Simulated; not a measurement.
# Ni2As2PdH3Eu, r2SCAN: a self-consistent calculation at fixed positions

Program: an electronic-structure code (development build), plane waves with its own PAW datasets. The cell is a stack of two films. It was generated, and needn't be a real material.

## Input

Lengths are in Å, energies in eV and positions fractional. Keys for the starting density, mixing and convergence are left out.

```yaml
crystal:
  lattice:
    - [3.633321, 0.002011, 0.007767]
    - [0.881852, 3.405217, 0.0022]
    - [0.019378, 0.000851, 9.041273]
  atoms:
    - { symbol: Ni, position: [0.895657, 0.303436, 0.180769] }
    - { symbol: Ni, position: [0.890596, 0.303825, 0.422617] }
    - { symbol: As, position: [0.222461, 0.632851, 0.301626] }
    - { symbol: As, position: [0.551019, 0.972389, 0.058347] }
    - { symbol: Pd, position: [0.369172, 0.01869, 0.605874] }
    - { symbol: H, position: [0.364953, 0.517812, 0.60249] }
    - { symbol: H, position: [0.370364, 0.023913, 0.841078] }
    - { symbol: H, position: [0.86521, 0.015378, 0.608238] }
    - { symbol: Eu, position: [0.871288, 0.524925, 0.841926] }
kpoints:
  mp_grid: { grid: [5, 5, 2], shift: [0.0, 0.5, 0.0] }
magnetization:
  spin_polarized: false
scf:
  occupations: { method: fermi_dirac }
  lower_state_search: standard
hamiltonian:
  pseudopotentials: { kind: paw }
  xc: r2scan
basis:
  ecutwfc: 500
```

## Result

- Free energy: -37226.5503 eV per cell, -4136.2834 eV per atom (its zero depends on the PAW datasets)
- Energy extrapolated to zero smearing: -37226.4521 eV per cell
- Valence electrons: 104
- k-points at the start of the run: 26
- Spin: not polarised

Electrons near each atom are the smooth valence density's integral over a sphere (radii in Å: Ni 1.38, As 1.40, Pd 1.40, H 0.66, Eu 1.40). The spheres may overlap, only waves up to 11 Å⁻¹ are summed, and the values aren't ionic charges.

| Atom | Electrons |
|---|---|
| Ni 1 | 18.26 |
| Ni 2 | 17.96 |
| As 3 | 14.42 |
| As 4 | 14.35 |
| Pd 5 | 17.57 |
| H 6 | 0.68 |
| H 7 | 0.66 |
| H 8 | 0.67 |
| Eu 9 | 14.90 |

Long-wave Fourier components of the smooth valence density, as its integral over the cell times exp(-iG·r), in electrons:

| h k l | d, Å | Re | Im |
|---|---|---|---|
| 0 0 1 | 9.041 | -5.13 | -16.8 |
| 0 0 2 | 4.521 | -3.49 | -3.31 |
| 1 0 0 | 3.517 | 12.4 | 8.64 |
| 0 1 0 | 3.405 | -3.20 | -17.2 |
| 1 0 1 | 3.282 | -1.55 | 0.10 |
| 1 0 -1 | 3.273 | -7.85 | 26.4 |
| 0 1 1 | 3.187 | -11.2 | 16.4 |
| 0 1 -1 | 3.186 | 10.1 | -1.81 |
| 0 0 3 | 3.014 | -6.43 | 0.14 |
| 1 1 0 | 2.827 | -10.4 | -28.4 |
| 1 0 2 | 2.781 | -19.6 | 24.9 |
| 1 0 -2 | 2.770 | -6.72 | -15.0 |
| 0 1 2 | 2.720 | 13.2 | -31.9 |
| 0 1 -2 | 2.719 | 22.6 | 23.9 |

This state isn't known to be the ground state.
